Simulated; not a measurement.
# Rh3CeB, a composed functional: a self-consistent calculation at fixed positions

Program: an electronic-structure code (development build), plane waves with its own PAW datasets. The cell is strained, with displaced atoms. It was generated, and needn't be a real material.

## Input

Lengths are in Å, energies in eV and positions fractional. Keys for the starting density, mixing and convergence are left out.

```yaml
crystal:
  lattice:
    - [4.099608, 0.003033, -0.001062]
    - [0.003033, 4.110332, -0.010979]
    - [-0.001062, -0.010979, 4.092473]
  atoms:
    - { symbol: Rh, position: [0.005687, 0.485354, 0.504003] }
    - { symbol: Rh, position: [0.527838, 0.960419, 0.534848] }
    - { symbol: Rh, position: [0.514476, 0.497617, 0.996434] }
    - { symbol: Ce, position: [0.000517, 0.969043, 0.973543] }
    - { symbol: B, position: [0.503421, 0.489601, 0.520869] }
kpoints:
  mp_grid: { grid: [3, 3, 3], shift: [0, 0, 0] }
magnetization:
  spin_polarized: false
scf:
  occupations: { method: cold, width: 0.2609 }
hamiltonian:
  pseudopotentials: { kind: paw }
  xc: { exchange: pbe, correlation: pbe, exx: { coeff: 0.094 } }
basis:
  ecutwfc: 420
```

## Result

The hybrid ran on the mesh above. Its free energy and density were then corrected to a 5×5×5 mesh, by adding the change that a PBE run showed between the two meshes.

- Free energy: -25945.5056 eV per cell, -5189.1011 eV per atom (its zero depends on the PAW datasets)
- Valence electrons: 66
- k-points at the start of the run: 14
- Spin: not polarised

Electrons near each atom are the smooth valence density's integral over a sphere (radii in Å: Rh 1.40, Ce 1.40, B 1.15). The spheres may overlap, only waves up to 11 Å⁻¹ are summed, and the values aren't ionic charges.

| Atom | Electrons |
|---|---|
| Rh 1 | 16.73 |
| Rh 2 | 16.79 |
| Rh 3 | 16.76 |
| Ce 4 | 9.58 |
| B 5 | 3.72 |

Long-wave Fourier components of the smooth valence density, as its integral over the cell times exp(-iG·r), in electrons:

| h k l | d, Å | Re | Im |
|---|---|---|---|
| 0 1 0 | 4.110 | -8.65 | 3.09 |
| 1 0 0 | 4.100 | -7.92 | 3.05 |
| 0 0 1 | 4.092 | -7.92 | 4.94 |
| 0 1 -1 | 2.908 | -3.90 | -3.06 |
| 1 1 0 | 2.905 | -5.01 | -1.28 |
| 1 -1 0 | 2.901 | -4.08 | 3.62 |
| 1 0 -1 | 2.897 | -4.94 | 1.20 |
| 1 0 1 | 2.896 | -5.78 | -2.15 |
| 0 1 1 | 2.892 | -5.23 | 1.40 |
| 1 1 -1 | 2.373 | 26.7 | 2.22 |
| 1 -1 1 | 2.370 | 25.2 | -6.93 |
| 1 1 1 | 2.364 | 26.7 | -0.38 |
| 1 -1 -1 | 2.363 | 26.4 | -4.65 |
| 0 2 0 | 2.055 | 21.9 | 5.47 |

This state isn't known to be the ground state.
